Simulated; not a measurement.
# TlPd3, a composed functional: a self-consistent calculation at fixed positions

Program: an electronic-structure code (development build), plane waves with its own PAW datasets. The cell is a known structure type with other elements put in, at an estimated volume. It was generated, and needn't be a real material.

## Input

Lengths are in Å, energies in eV and positions fractional. Keys for the starting density, mixing and convergence are left out.

```yaml
crystal:
  lattice:
    - [4.099514, 0.0, 0.0]
    - [0.0, 4.099514, 0.0]
    - [0.0, 0.0, 4.099514]
  atoms:
    - { symbol: Tl, position: [0.0, 0.0, 0.0] }
    - { symbol: Pd, position: [0.0, 0.5, 0.5] }
    - { symbol: Pd, position: [0.5, 0.0, 0.5] }
    - { symbol: Pd, position: [0.5, 0.5, 0.0] }
kpoints:
  mp_grid: { grid: [5, 5, 5], shift: [0.5, 0.5, 0.5] }
magnetization:
  spin_polarized: false
scf:
  occupations: { method: fermi_dirac }
  lower_state_search: "off"
hamiltonian:
  pseudopotentials: { kind: paw }
  xc: { exchange: r2scan, correlation: pbesol }
basis:
  ecutwfc: 500
```

## Result

- Free energy: -32456.1616 eV per cell, -8114.0404 eV per atom (its zero depends on the PAW datasets)
- Energy extrapolated to zero smearing: -32456.1200 eV per cell
- Valence electrons: 67
- k-points at the start of the run: 10
- Spin: not polarised

Electrons near each atom are the smooth valence density's integral over a sphere (radii in Å: Tl 1.40, Pd 1.40). The spheres may overlap, only waves up to 11 Å⁻¹ are summed, and the values aren't ionic charges.

| Atom | Electrons |
|---|---|
| Tl 1 | 11.38 |
| Pd 2 | 17.28 |
| Pd 3 | 17.28 |
| Pd 4 | 17.28 |

Long-wave Fourier components of the smooth valence density, as its integral over the cell times exp(-iG·r), in electrons:

| h k l | d, Å | Re | Im |
|---|---|---|---|
| 0 0 1 | 4.099 | -5.17 | 0.00 |
| 0 1 0 | 4.099 | -5.17 | 0.00 |
| 1 0 0 | 4.099 | -5.17 | 0.00 |
| 0 1 1 | 2.899 | -4.72 | 0.00 |
| 0 1 -1 | 2.899 | -4.72 | 0.00 |
| 1 0 1 | 2.899 | -4.72 | 0.00 |
| 1 0 -1 | 2.899 | -4.72 | 0.00 |
| 1 1 0 | 2.899 | -4.72 | 0.00 |
| 1 -1 0 | 2.899 | -4.72 | 0.00 |
| 1 1 1 | 2.367 | 33.0 | 0.00 |
| 1 1 -1 | 2.367 | 33.0 | 0.00 |
| 1 -1 1 | 2.367 | 33.0 | 0.00 |
| 1 -1 -1 | 2.367 | 33.0 | 0.00 |
| 0 0 2 | 2.050 | 27.2 | 0.00 |

This state isn't known to be the ground state.
